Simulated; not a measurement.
# O2S2La2CuMn, revPBE +U: a self-consistent calculation at fixed positions

Program: an electronic-structure code (development build), plane waves with its own PAW datasets. The cell is a crystal's, with a point defect. It was generated, and needn't be a real material.

## Input

Lengths are in Å, energies in eV and positions fractional. Keys for the starting density, mixing and convergence are left out.

```yaml
crystal:
  lattice:
    - [4.051191, -0.045401, 0.051201]
    - [-0.045401, 3.944929, -0.030237]
    - [0.109127, -0.064446, 8.466175]
  atoms:
    - { symbol: O, position: [0.235748, 0.774796, 0.013063] }
    - { symbol: O, position: [0.745076, 0.243509, 0.992682] }
    - { symbol: S, position: [0.243038, 0.254852, 0.646822] }
    - { symbol: S, position: [0.720642, 0.767284, 0.347516] }
    - { symbol: La, position: [0.276343, 0.247544, 0.124895] }
    - { symbol: La, position: [0.793328, 0.737639, 0.849847] }
    - { symbol: Cu, position: [0.290137, 0.71753, 0.501604] }
    - { symbol: Mn, position: [0.743807, 0.230568, 0.489713] }
kpoints:
  mp_grid: { grid: [5, 5, 2], shift: [0.5, 0.5, 0.5] }
magnetization:
  spin_polarized: false
scf:
  occupations: { method: gaussian, width: 0.1557 }
  lower_state_search: "off"
hamiltonian:
  pseudopotentials: { kind: paw }
  xc: revpbe
  hubbard:
    projectors: all-electron-ortho-atomic
    sites: [{ species: Cu, l: d, u_eff: 2.17 }]
basis:
  ecutwfc: 420
```

## Result

- Free energy: -25999.7364 eV per cell, -3249.9671 eV per atom (its zero depends on the PAW datasets)
- Energy extrapolated to zero smearing: -25999.6876 eV per cell
- Valence electrons: 80
- k-points at the start of the run: 25
- Spin: not polarised

Electrons near each atom are the smooth valence density's integral over a sphere (radii in Å: O 0.95, S 1.32, La 1.40, Cu 1.40, Mn 1.40). The spheres may overlap, only waves up to 11 Å⁻¹ are summed, and the values aren't ionic charges.

| Atom | Electrons |
|---|---|
| O 1 | 5.81 |
| O 2 | 5.78 |
| S 3 | 5.51 |
| S 4 | 5.58 |
| La 5 | 8.56 |
| La 6 | 8.34 |
| Cu 7 | 18.89 |
| Mn 8 | 14.70 |

Eigenvalues of the Hubbard occupation matrices (for one spin):

- Cu 7 3d: 0.96 0.97 0.98 0.98 0.99

Long-wave Fourier components of the smooth valence density, as its integral over the cell times exp(-iG·r), in electrons:

| h k l | d, Å | Re | Im |
|---|---|---|---|
| 0 0 1 | 8.463 | -15.0 | -0.11 |
| 0 0 2 | 4.232 | 34.7 | 0.43 |
| 1 0 0 | 4.049 | -4.14 | -3.81 |
| 0 1 0 | 3.944 | -0.87 | 3.72 |
| 1 0 1 | 3.689 | 3.00 | 5.51 |
| 1 0 -1 | 3.617 | 7.30 | 0.68 |
| 0 1 -1 | 3.595 | 5.19 | -3.60 |
| 0 1 1 | 3.555 | -0.31 | -5.49 |
| 1 0 2 | 2.963 | -19.2 | -4.00 |
| 0 1 -2 | 2.907 | 8.70 | 2.47 |
| 1 0 -2 | 2.889 | 10.7 | -6.01 |
| 0 1 2 | 2.864 | -9.92 | 2.74 |
| 1 -1 0 | 2.857 | -19.7 | 5.07 |
| 0 0 3 | 2.821 | -17.0 | -3.24 |

This state isn't known to be the ground state.
